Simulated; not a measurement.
# Cr4Si2O8, PBE +U: a self-consistent calculation at fixed positions

Program: an electronic-structure code (development build), plane waves with its own PAW datasets. The cell matches entry 9006641 of the Crystallography Open Database, at 0.973 times its volume per atom.

## Input

Lengths are in Å, energies in eV and positions fractional. Keys for the starting density, mixing and convergence are left out.

```yaml
crystal:
  lattice:
    - [0.0, 5.53274961, 4.74966235]
    - [2.82487221, 0.0, 4.74966235]
    - [2.82487221, 5.53274961, 0.0]
  atoms:
    - { symbol: Cr, position: [0.48148, 0.48148, 0.76852], spin: 3.0 }
    - { symbol: Cr, position: [0.76852, 0.76852, 0.48148], spin: 3.0 }
    - { symbol: Cr, position: [0.51852, 0.51852, 0.23148], spin: -3.0 }
    - { symbol: Cr, position: [0.23148, 0.23148, 0.51852], spin: -3.0 }
    - { symbol: Si, position: [0.125, 0.125, 0.125] }
    - { symbol: Si, position: [0.875, 0.875, 0.875] }
    - { symbol: O, position: [0.3222, 0.1386, 0.7746] }
    - { symbol: O, position: [0.1386, 0.3222, 0.2646] }
    - { symbol: O, position: [0.2646, 0.7746, 0.1386] }
    - { symbol: O, position: [0.7746, 0.2646, 0.3222] }
    - { symbol: O, position: [0.6778, 0.8614, 0.2254] }
    - { symbol: O, position: [0.8614, 0.6778, 0.7354] }
    - { symbol: O, position: [0.7354, 0.2254, 0.8614] }
    - { symbol: O, position: [0.2254, 0.7354, 0.6778] }
kpoints:
  mp_grid: { grid: [4, 4, 4], shift: [0.0, 0.5, 0.5] }
magnetization:
  spin_polarized: true
scf:
  occupations: { method: fermi_dirac, width: 0.042 }
hamiltonian:
  pseudopotentials: { kind: paw }
  xc: pbe
  hubbard:
    projectors: all-electron-ortho-atomic
    sites: [{ species: Cr, l: d, u: 6.35, j: 0.41 }]
basis:
  ecutwfc: 420
```

## Result

- Free energy: -19321.3925 eV per cell, -1380.0995 eV per atom (its zero depends on the PAW datasets)
- Energy extrapolated to zero smearing: -19321.3925 eV per cell
- Valence electrons: 112
- k-points at the start of the run: 32 (the crystal's symmetry wasn't imposed)
- Spin: collinear
- Total spin moment of the cell: about 0.0 μB

Electrons near each atom are the smooth valence density's integral over a sphere (radii in Å: Cr 1.40, Si 1.40, O 0.95). The spheres may overlap, only waves up to 11 Å⁻¹ are summed, and the values aren't ionic charges. The spin moments are the program's own, from other spheres that don't overlap.

| Atom | Electrons | Spin moment, μB |
|---|---|---|
| Cr 1 | 13.47 | -3.01 |
| Cr 2 | 13.47 | 3.01 |
| Cr 3 | 13.47 | -3.01 |
| Cr 4 | 13.47 | 3.01 |
| Si 5 | 7.47 | 0.00 |
| Si 6 | 7.47 | 0.00 |
| O 7 | 5.91 | -0.03 |
| O 8 | 5.91 | -0.03 |
| O 9 | 5.91 | 0.03 |
| O 10 | 5.91 | 0.03 |
| O 11 | 5.91 | -0.03 |
| O 12 | 5.91 | -0.03 |
| O 13 | 5.91 | 0.03 |
| O 14 | 5.91 | 0.03 |

Long-wave Fourier components of the smooth valence density, as its integral over the cell times exp(-iG·r), in electrons:

| h k l | d, Å | Re | Im |
|---|---|---|---|
| 0 0 1 | 4.447 | -14.1 | 0.00 |
| 0 1 0 | 4.447 | -14.1 | 0.00 |
| 1 0 0 | 4.447 | -14.1 | 0.00 |
| 1 1 1 | 4.447 | 14.1 | 0.00 |
| 0 1 -1 | 3.604 | -0.96 | 0.00 |
| 2 1 1 | 3.604 | 0.96 | 0.00 |
| 1 0 2 | 2.937 | 0.21 | 0.00 |
| 1 -1 1 | 2.937 | -0.21 | 0.00 |
| 2 0 1 | 2.937 | 0.21 | 0.00 |
| 2 1 2 | 2.937 | 0.21 | 0.00 |
| 2 0 2 | 2.766 | -25.2 | 0.00 |
| 1 1 -1 | 2.680 | 27.6 | 0.00 |
| 1 2 0 | 2.680 | -27.6 | 0.00 |
| 2 1 0 | 2.680 | -27.6 | 0.00 |

This state isn't known to be the ground state.
